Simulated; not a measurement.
# PtK2Br6, PBE: a self-consistent calculation at fixed positions

Program: an electronic-structure code (development build), plane waves with its own PAW datasets. The cell matches entry 5910135 of the Crystallography Open Database, at 0.982 times its volume per atom.

## Input

Lengths are in Å, energies in eV and positions fractional. Keys for the starting density, mixing and convergence are left out.

```yaml
crystal:
  lattice:
    - [0.0, 5.144546, 5.144546]
    - [5.144546, 0.0, 5.144546]
    - [5.144546, 5.144546, 0.0]
  atoms:
    - { symbol: Pt, position: [0.0, 0.0, 0.0] }
    - { symbol: K, position: [0.25, 0.25, 0.25] }
    - { symbol: K, position: [0.75, 0.75, 0.75] }
    - { symbol: Br, position: [0.76, 0.24, 0.24] }
    - { symbol: Br, position: [0.24, 0.76, 0.24] }
    - { symbol: Br, position: [0.24, 0.76, 0.76] }
    - { symbol: Br, position: [0.76, 0.24, 0.76] }
    - { symbol: Br, position: [0.24, 0.24, 0.76] }
    - { symbol: Br, position: [0.76, 0.76, 0.24] }
kpoints:
  mp_grid: { grid: [3, 3, 3], shift: [0.0, 0.0, 0.0] }
magnetization:
  spin_polarized: false
scf:
  occupations: { method: fermi_dirac, width: 0.026 }
  lower_state_search: "off"
hamiltonian:
  pseudopotentials: { kind: paw }
  xc: pbe
total_charge: -1
basis:
  ecutwfc: 420
```

## Result

- Free energy: -32301.3584 eV per cell, -3589.0398 eV per atom (its zero depends on the PAW datasets)
- Energy extrapolated to zero smearing: -32301.3507 eV per cell
- Valence electrons: 79
- k-points at the start of the run: 4
- Spin: not polarised

Electrons near each atom are the smooth valence density's integral over a sphere (radii in Å: Pt 1.40, K 1.40, Br 1.40). The spheres may overlap, only waves up to 11 Å⁻¹ are summed, and the values aren't ionic charges.

| Atom | Electrons |
|---|---|
| Pt 1 | 17.20 |
| K 2 | 7.80 |
| K 3 | 7.80 |
| Br 4 | 6.17 |
| Br 5 | 6.17 |
| Br 6 | 6.17 |
| Br 7 | 6.17 |
| Br 8 | 6.17 |
| Br 9 | 6.17 |

Long-wave Fourier components of the smooth valence density, as its integral over the cell times exp(-iG·r), in electrons:

| h k l | d, Å | Re | Im |
|---|---|---|---|
| 0 1 0 | 5.940 | 17.7 | 0.00 |
| 1 0 0 | 5.940 | 17.7 | 0.00 |
| 1 1 1 | 5.940 | 17.7 | 0.00 |
| 0 0 1 | 5.940 | 17.7 | 0.00 |
| 0 1 1 | 5.144 | 11.4 | 0.00 |
| 1 0 1 | 5.144 | 11.4 | 0.00 |
| 1 1 0 | 5.144 | 11.4 | 0.00 |
| 1 -1 0 | 3.638 | 16.4 | 0.00 |
| 1 2 1 | 3.638 | 16.4 | 0.00 |
| 2 1 1 | 3.638 | 16.4 | 0.00 |
| 0 1 -1 | 3.638 | 16.4 | 0.00 |
| 1 0 -1 | 3.638 | 16.4 | 0.00 |
| 1 1 2 | 3.638 | 16.4 | 0.00 |
| 0 2 1 | 3.102 | 10.8 | 0.00 |

This state isn't known to be the ground state.
